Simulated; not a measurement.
# Ru2Si2Cu2, PBE: a self-consistent calculation at fixed positions

Program: an electronic-structure code (development build), plane waves with its own PAW datasets. The cell is a known structure type with other elements put in, at an estimated volume. It was generated, and needn't be a real material.

## Input

Lengths are in Å, energies in eV and positions fractional. Keys for the starting density, mixing and convergence are left out.

```yaml
crystal:
  lattice:
    - [3.715035, 0.0, 0.0]
    - [0.0, 3.715035, 0.0]
    - [0.0, 0.0, 5.863221]
  atoms:
    - { symbol: Ru, position: [0.75, 0.25, 0.0] }
    - { symbol: Ru, position: [0.25, 0.75, 0.0] }
    - { symbol: Si, position: [0.25, 0.25, 0.175] }
    - { symbol: Si, position: [0.75, 0.75, 0.825] }
    - { symbol: Cu, position: [0.25, 0.25, 0.679] }
    - { symbol: Cu, position: [0.75, 0.75, 0.321] }
kpoints:
  mp_grid: { grid: [5, 5, 3], shift: [0.0, 0.0, 0.0] }
magnetization:
  spin_polarized: false
scf:
  occupations: { method: fermi_dirac }
  lower_state_search: "off"
hamiltonian:
  pseudopotentials: { kind: paw }
  xc: pbe
basis:
  ecutwfc: 420
```

## Result

- Free energy: -26275.1246 eV per cell, -4379.1874 eV per atom (its zero depends on the PAW datasets)
- Energy extrapolated to zero smearing: -26275.0600 eV per cell
- Valence electrons: 78
- k-points at the start of the run: 12
- Spin: not polarised

Electrons near each atom are the smooth valence density's integral over a sphere (radii in Å: Ru 1.40, Si 1.40, Cu 1.40). The spheres may overlap, only waves up to 11 Å⁻¹ are summed, and the values aren't ionic charges.

| Atom | Electrons |
|---|---|
| Ru 1 | 16.52 |
| Ru 2 | 16.52 |
| Si 3 | 5.22 |
| Si 4 | 5.22 |
| Cu 5 | 18.46 |
| Cu 6 | 18.46 |

Long-wave Fourier components of the smooth valence density, as its integral over the cell times exp(-iG·r), in electrons:

| h k l | d, Å | Re | Im |
|---|---|---|---|
| 0 0 1 | 5.863 | 15.4 | 0.00 |
| 0 1 1 | 3.138 | 24.6 | 0.00 |
| 0 1 -1 | 3.138 | -24.6 | 0.00 |
| 1 0 1 | 3.138 | 24.6 | 0.00 |
| 1 0 -1 | 3.138 | -24.6 | 0.00 |
| 0 0 2 | 2.932 | -0.16 | 0.00 |
| 1 1 0 | 2.627 | -11.5 | 0.00 |
| 1 -1 0 | 2.627 | 11.5 | 0.00 |
| 1 1 1 | 2.397 | 25.8 | 0.00 |
| 1 1 -1 | 2.397 | 25.8 | 0.00 |
| 1 -1 1 | 2.397 | -25.8 | 0.00 |
| 1 -1 -1 | 2.397 | -25.8 | 0.00 |
| 0 1 2 | 2.301 | -20.4 | 0.00 |
| 0 1 -2 | 2.301 | 20.4 | 0.00 |

This state isn't known to be the ground state.
